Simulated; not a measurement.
# Al2W2O8, r2SCAN: a self-consistent calculation at fixed positions

Program: an electronic-structure code (development build), plane waves with its own PAW datasets. The cell is strained, with displaced atoms. It was generated, and needn't be a real material.

## Input

Lengths are in Å, energies in eV and positions fractional. Keys for the starting density, mixing and convergence are left out.

```yaml
crystal:
  lattice:
    - [4.664926, 2.93582, -0.003777]
    - [4.678555, -2.957485, 0.0378]
    - [0.169919, 0.032634, -4.677369]
  atoms:
    - { symbol: Al, position: [0.225994, 0.294012, 0.541811] }
    - { symbol: Al, position: [0.723816, 0.768312, 0.506761] }
    - { symbol: W, position: [0.782346, 0.205091, 0.008095] }
    - { symbol: W, position: [0.242945, 0.804403, 0.977099] }
    - { symbol: O, position: [0.403915, 0.909693, 0.708778] }
    - { symbol: O, position: [0.035021, 0.627777, 0.318171] }
    - { symbol: O, position: [0.593444, 0.115172, 0.307212] }
    - { symbol: O, position: [0.892638, 0.41087, 0.70742] }
    - { symbol: O, position: [0.09682, 0.102243, 0.223579] }
    - { symbol: O, position: [0.891446, 0.883889, 0.765334] }
    - { symbol: O, position: [0.462428, 0.367772, 0.802603] }
    - { symbol: O, position: [0.61917, 0.566868, 0.235872] }
kpoints:
  mp_grid: { grid: [4, 4, 4], shift: [0.0, 0.0, 0.5] }
magnetization:
  spin_polarized: false
scf:
  occupations: { method: fermi_dirac }
  lower_state_search: "off"
hamiltonian:
  pseudopotentials: { kind: paw }
  xc: r2scan
basis:
  ecutwfc: 500
```

## Result

- Free energy: -26431.6334 eV per cell, -2202.6361 eV per atom (its zero depends on the PAW datasets)
- Energy extrapolated to zero smearing: -26431.6327 eV per cell
- Valence electrons: 82
- k-points at the start of the run: 32
- Spin: not polarised

Electrons near each atom are the smooth valence density's integral over a sphere (radii in Å: Al 1.40, W 1.40, O 0.95). The spheres may overlap, only waves up to 11 Å⁻¹ are summed, and the values aren't ionic charges.

| Atom | Electrons |
|---|---|
| Al 1 | 2.89 |
| Al 2 | 4.03 |
| W 3 | 13.34 |
| W 4 | 13.06 |
| O 5 | 5.97 |
| O 6 | 5.79 |
| O 7 | 5.82 |
| O 8 | 5.84 |
| O 9 | 5.88 |
| O 10 | 5.82 |
| O 11 | 5.81 |
| O 12 | 5.70 |

Long-wave Fourier components of the smooth valence density, as the integral over the cell of the density times exp(-iG·r), in electrons:

| h k l | d, Å | Re | Im |
|---|---|---|---|
| 0 1 0 | 4.995 | 6.02 | -1.19 |
| 1 0 0 | 4.972 | 2.69 | 4.85 |
| 0 0 1 | 4.678 | 14.2 | 1.42 |
| 1 1 0 | 4.669 | 16.3 | -2.21 |
| 1 0 1 | 3.458 | 2.26 | -2.81 |
| 0 1 1 | 3.424 | 3.12 | -0.77 |
| 0 1 -1 | 3.405 | 6.66 | -2.76 |
| 1 1 1 | 3.360 | 19.8 | -1.84 |
| 1 0 -1 | 3.358 | -0.92 | 0.72 |
| 1 1 -1 | 3.252 | 20.1 | -2.40 |
| 1 -1 0 | 2.946 | -12.2 | -6.93 |
| 1 2 0 | 2.758 | 4.88 | -1.51 |
| 2 1 0 | 2.747 | -5.98 | -0.34 |
| 1 -1 1 | 2.509 | -3.52 | -1.16 |

This state isn't known to be the ground state.
